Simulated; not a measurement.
# TiRb2Cl6, PBE: a self-consistent calculation at fixed positions

Program: an electronic-structure code (development build), plane waves with its own PAW datasets. The cell is a known structure type with other elements put in, then strained and with its atoms displaced. It was generated, and needn't be a real material.

## Input

Lengths are in Å, energies in eV and positions fractional. Keys for the starting density, mixing and convergence are left out.

```yaml
crystal:
  lattice:
    - [0.028316, 5.157285, 5.123595]
    - [5.187465, -0.057708, 5.209619]
    - [5.116484, 5.172328, 0.013273]
  atoms:
    - { symbol: Ti, position: [0.996577, 0.000168, 0.999767] }
    - { symbol: Rb, position: [0.251481, 0.247758, 0.250281] }
    - { symbol: Rb, position: [0.752326, 0.751025, 0.748323] }
    - { symbol: Cl, position: [0.767064, 0.228122, 0.230376] }
    - { symbol: Cl, position: [0.232979, 0.769165, 0.220297] }
    - { symbol: Cl, position: [0.229151, 0.775744, 0.769814] }
    - { symbol: Cl, position: [0.774094, 0.228111, 0.772597] }
    - { symbol: Cl, position: [0.228361, 0.224987, 0.770689] }
    - { symbol: Cl, position: [0.775319, 0.772414, 0.225887] }
kpoints:
  mp_grid: { grid: [3, 3, 3], shift: [0.0, 0.5, 0.5] }
magnetization:
  spin_polarized: false
scf:
  occupations: { method: fermi_dirac }
  lower_state_search: "off"
hamiltonian:
  pseudopotentials: { kind: paw }
  xc: pbe
basis:
  ecutwfc: 420
```

## Result

- Free energy: -15527.7662 eV per cell, -1725.3074 eV per atom (its zero depends on the PAW datasets)
- Energy extrapolated to zero smearing: -15527.7662 eV per cell
- Valence electrons: 72
- k-points at the start of the run: 14
- Spin: not polarised

Electrons near each atom are the smooth valence density's integral over a sphere (radii in Å: Ti 1.40, Rb 1.40, Cl 1.28). The spheres may overlap, only waves up to 11 Å⁻¹ are summed, and the values aren't ionic charges.

| Atom | Electrons |
|---|---|
| Ti 1 | 11.07 |
| Rb 2 | 7.43 |
| Rb 3 | 7.43 |
| Cl 4 | 6.22 |
| Cl 5 | 6.22 |
| Cl 6 | 6.23 |
| Cl 7 | 6.23 |
| Cl 8 | 6.23 |
| Cl 9 | 6.24 |

Long-wave Fourier components of the smooth valence density, as its integral over the cell times exp(-iG·r), in electrons:

| h k l | d, Å | Re | Im |
|---|---|---|---|
| 0 1 0 | 6.045 | 15.4 | -0.01 |
| 1 1 1 | 5.956 | 15.6 | 0.22 |
| 0 0 1 | 5.935 | 15.1 | 0.08 |
| 1 0 0 | 5.912 | 14.8 | 0.15 |
| 1 0 1 | 5.193 | 8.24 | 0.44 |
| 1 1 0 | 5.159 | 8.25 | 0.19 |
| 0 1 1 | 5.137 | 8.15 | 0.59 |
| 0 1 -1 | 3.686 | 10.4 | 0.01 |
| 1 2 1 | 3.676 | 10.4 | 0.31 |
| 1 -1 0 | 3.667 | 10.2 | -0.09 |
| 1 1 2 | 3.638 | 10.3 | 0.11 |
| 2 1 1 | 3.635 | 10.3 | 0.44 |
| 1 0 -1 | 3.606 | 10.1 | -0.31 |
| 1 -1 1 | 3.151 | 6.29 | 0.23 |

This state isn't known to be the ground state.
